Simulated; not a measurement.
# Rh4Eu2, r2SCAN: a self-consistent calculation at fixed positions

Program: an electronic-structure code (development build), plane waves with its own PAW datasets. The cell is a known structure type with other elements put in, then strained and with its atoms displaced. It was generated, and needn't be a real material.

## Input

Lengths are in Å, energies in eV and positions fractional. Keys for the starting density, mixing and convergence are left out.

```yaml
crystal:
  lattice:
    - [0.089597, 3.983299, 3.858737]
    - [3.900733, 0.123309, 3.825025]
    - [3.833671, 3.882524, 0.190372]
  atoms:
    - { symbol: Rh, position: [0.610031, 0.593522, 0.624889] }
    - { symbol: Rh, position: [0.097335, 0.661018, 0.677186] }
    - { symbol: Rh, position: [0.605222, 0.678932, 0.10623] }
    - { symbol: Rh, position: [0.626766, 0.151511, 0.601075] }
    - { symbol: Eu, position: [0.020788, 0.93387, 0.987677] }
    - { symbol: Eu, position: [0.185316, 0.218988, 0.258134] }
kpoints:
  mp_grid: { grid: [4, 4, 4], shift: [0.5, 0.0, 0.5] }
magnetization:
  spin_polarized: false
scf:
  occupations: { method: fermi_dirac }
  lower_state_search: standard
hamiltonian:
  pseudopotentials: { kind: paw }
  xc: r2scan
basis:
  ecutwfc: 500
```

## Result

- Free energy: -43209.0100 eV per cell, -7201.5017 eV per atom (its zero depends on the PAW datasets)
- Energy extrapolated to zero smearing: -43208.9088 eV per cell
- Valence electrons: 102
- k-points at the start of the run: 32
- Spin: not polarised

Electrons near each atom are the smooth valence density's integral over a sphere (radii in Å: Rh 1.40, Eu 1.40). The spheres may overlap, only waves up to 11 Å⁻¹ are summed, and the values aren't ionic charges.

| Atom | Electrons |
|---|---|
| Rh 1 | 16.41 |
| Rh 2 | 16.59 |
| Rh 3 | 16.48 |
| Rh 4 | 16.46 |
| Eu 5 | 14.92 |
| Eu 6 | 14.95 |

Long-wave Fourier components of the smooth valence density, as its integral over the cell times exp(-iG·r), in electrons:

| h k l | d, Å | Re | Im |
|---|---|---|---|
| 1 1 1 | 4.558 | -21.6 | 3.96 |
| 1 0 0 | 4.416 | -2.17 | 5.79 |
| 0 1 0 | 4.366 | -2.55 | 13.0 |
| 0 0 1 | 4.261 | -4.00 | 9.78 |
| 1 0 1 | 3.866 | 2.59 | -5.03 |
| 0 1 1 | 3.820 | -2.50 | 5.67 |
| 1 1 0 | 3.740 | 5.38 | -2.64 |
| 2 1 1 | 2.770 | 14.5 | 7.52 |
| 1 2 1 | 2.729 | 11.1 | -0.43 |
| 1 1 2 | 2.723 | 13.4 | -0.35 |
| 1 -1 0 | 2.712 | 15.6 | -4.72 |
| 1 0 -1 | 2.619 | 16.5 | -3.34 |
| 0 1 -1 | 2.612 | 17.1 | 14.8 |
| 2 1 2 | 2.373 | 23.1 | -13.5 |

This state isn't known to be the ground state.
